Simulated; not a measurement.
# Bi2O2Cl2Ho3In3Au3, r2SCAN: a self-consistent calculation at fixed positions

Program: an electronic-structure code (development build), plane waves with its own PAW datasets. The cell is a stack of two films. It was generated, and needn't be a real material.

## Input

Lengths are in Å, energies in eV and positions fractional. Keys for the starting density, mixing and convergence are left out.

```yaml
crystal:
  lattice:
    - [7.365182, -0.070987, -0.020018]
    - [-0.036652, 3.969696, 0.02032]
    - [-0.030206, 0.059384, 11.418788]
  atoms:
    - { symbol: Bi, position: [0.180679, 0.514321, 0.249413] }
    - { symbol: Bi, position: [0.831447, 0.010245, 0.084398] }
    - { symbol: O, position: [0.011886, 0.510904, 0.08663] }
    - { symbol: O, position: [0.006256, 0.019014, 0.252158] }
    - { symbol: Cl, position: [0.651491, 0.525, 0.253193] }
    - { symbol: Cl, position: [0.356207, 0.005194, 0.083979] }
    - { symbol: Ho, position: [0.071695, 0.014644, 0.799184] }
    - { symbol: Ho, position: [0.577662, 0.019211, 0.696742] }
    - { symbol: Ho, position: [0.951726, 0.01406, 0.448902] }
    - { symbol: In, position: [0.246635, 0.507009, 0.595898] }
    - { symbol: In, position: [0.733831, 0.529498, 0.897586] }
    - { symbol: In, position: [0.616254, 0.517075, 0.446257] }
    - { symbol: Au, position: [0.866445, 0.522406, 0.64939] }
    - { symbol: Au, position: [0.364428, 0.507471, 0.843131] }
    - { symbol: Au, position: [0.376962, 0.012828, 0.453071] }
kpoints:
  mp_grid: { grid: [3, 5, 2], shift: [0.5, 0.5, 0.0] }
magnetization:
  spin_polarized: false
scf:
  occupations: { method: fermi_dirac }
  lower_state_search: standard
hamiltonian:
  pseudopotentials: { kind: paw }
  xc: r2scan
basis:
  ecutwfc: 500
```

## Result

- Free energy: -118441.7894 eV per cell, -7896.1193 eV per atom (its zero depends on the PAW datasets)
- Energy extrapolated to zero smearing: -118441.1711 eV per cell
- Valence electrons: 215
- k-points at the start of the run: 16
- Spin: not polarised

Electrons near each atom are the smooth valence density's integral over a sphere (radii in Å: Bi 1.40, O 0.95, Cl 1.28, Ho 1.40, In 1.40, Au 1.40). The spheres may overlap, only waves up to 11 Å⁻¹ are summed, and the values aren't ionic charges.

| Atom | Electrons |
|---|---|
| Bi 1 | 12.64 |
| Bi 2 | 12.67 |
| O 3 | 5.58 |
| O 4 | 5.67 |
| Cl 5 | 6.35 |
| Cl 6 | 6.16 |
| Ho 7 | 18.89 |
| Ho 8 | 18.93 |
| Ho 9 | 18.94 |
| In 10 | 11.58 |
| In 11 | 11.55 |
| In 12 | 11.79 |
| Au 13 | 18.00 |
| Au 14 | 17.90 |
| Au 15 | 18.04 |

Long-wave Fourier components of the smooth valence density, as its integral over the cell times exp(-iG·r), in electrons:

| h k l | d, Å | Re | Im |
|---|---|---|---|
| 0 0 1 | 11.418 | -26.9 | 26.6 |
| 1 0 0 | 7.364 | 12.5 | 0.76 |
| 1 0 -1 | 6.203 | 9.48 | 13.4 |
| 1 0 1 | 6.174 | 2.56 | -8.88 |
| 0 0 2 | 5.709 | -8.70 | 5.29 |
| 1 0 -2 | 4.523 | -19.9 | 18.3 |
| 1 0 2 | 4.501 | 8.95 | -1.19 |
| 0 1 0 | 3.969 | 5.61 | 0.45 |
| 0 0 3 | 3.806 | -23.6 | -24.8 |
| 0 1 1 | 3.761 | -11.0 | -3.91 |
| 0 1 -1 | 3.737 | -11.2 | 6.85 |
| 2 0 0 | 3.682 | 7.48 | 13.9 |
| 1 -1 0 | 3.522 | 14.5 | 0.62 |
| 2 0 -1 | 3.510 | -13.9 | -6.64 |

This state isn't known to be the ground state.
